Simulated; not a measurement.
# Ge4Cu4La2, PBE: a self-consistent calculation at fixed positions

Program: an electronic-structure code (development build), plane waves with its own PAW datasets. The cell is a known structure type with other elements put in, then strained and with its atoms displaced. It was generated, and needn't be a real material.

## Input

Lengths are in Å, energies in eV and positions fractional. Keys for the starting density, mixing and convergence are left out.

```yaml
crystal:
  lattice:
    - [4.327495, -0.00164, 0.090269]
    - [-0.00164, 4.245974, 0.001201]
    - [0.212509, 0.002827, 10.390281]
  atoms:
    - { symbol: Ge, position: [0.006274, 0.508389, 0.878479] }
    - { symbol: Ge, position: [0.484665, 0.992395, 0.116195] }
    - { symbol: Cu, position: [0.973588, 0.500647, 0.635381] }
    - { symbol: Cu, position: [0.500155, 0.001711, 0.373117] }
    - { symbol: La, position: [0.985137, 0.494225, 0.249311] }
    - { symbol: La, position: [0.478932, 0.000146, 0.766688] }
    - { symbol: Ge, position: [0.999272, 0.985093, 0.487713] }
    - { symbol: Ge, position: [0.492659, 0.516026, 0.50631] }
    - { symbol: Cu, position: [0.012217, 0.984257, 0.000114] }
    - { symbol: Cu, position: [0.523368, 0.503568, 0.999152] }
kpoints:
  mp_grid: { grid: [4, 4, 2], shift: [0.0, 0.0, 0.5] }
magnetization:
  spin_polarized: false
scf:
  occupations: { method: fermi_dirac }
  lower_state_search: "off"
hamiltonian:
  pseudopotentials: { kind: paw }
  xc: pbe
basis:
  ecutwfc: 420
```

## Result

- Free energy: -56185.8952 eV per cell, -5618.5895 eV per atom (its zero depends on the PAW datasets)
- Energy extrapolated to zero smearing: -56185.8495 eV per cell
- Valence electrons: 154
- k-points at the start of the run: 16
- Spin: not polarised

Electrons near each atom are the smooth valence density's integral over a sphere (radii in Å: Ge 1.40, Cu 1.40, La 1.40). The spheres may overlap, only waves up to 11 Å⁻¹ are summed, and the values aren't ionic charges.

| Atom | Electrons |
|---|---|
| Ge 1 | 13.17 |
| Ge 2 | 13.12 |
| Cu 3 | 18.67 |
| Cu 4 | 18.73 |
| La 5 | 8.14 |
| La 6 | 8.18 |
| Ge 7 | 12.98 |
| Ge 8 | 12.98 |
| Cu 9 | 18.72 |
| Cu 10 | 18.70 |

Long-wave Fourier components of the smooth valence density, as its integral over the cell times exp(-iG·r), in electrons:

| h k l | d, Å | Re | Im |
|---|---|---|---|
| 0 0 1 | 10.384 | 5.87 | 0.53 |
| 0 0 2 | 5.192 | 42.8 | 2.78 |
| 1 0 0 | 4.325 | -0.01 | 1.62 |
| 0 1 0 | 4.246 | -0.06 | 5.01 |
| 1 0 1 | 4.052 | -0.95 | 24.2 |
| 1 0 -1 | 3.935 | 1.18 | -27.0 |
| 0 1 1 | 3.931 | -0.24 | -27.8 |
| 0 1 -1 | 3.929 | 0.55 | 29.2 |
| 0 0 3 | 3.461 | 19.9 | -3.28 |
| 1 0 2 | 3.393 | -0.38 | -8.21 |
| 0 1 2 | 3.288 | 2.34 | 17.1 |
| 0 1 -2 | 3.286 | 2.13 | -9.04 |
| 1 0 -2 | 3.257 | -4.29 | 8.87 |
| 1 -1 0 | 3.031 | -8.15 | -7.83 |

This state isn't known to be the ground state.
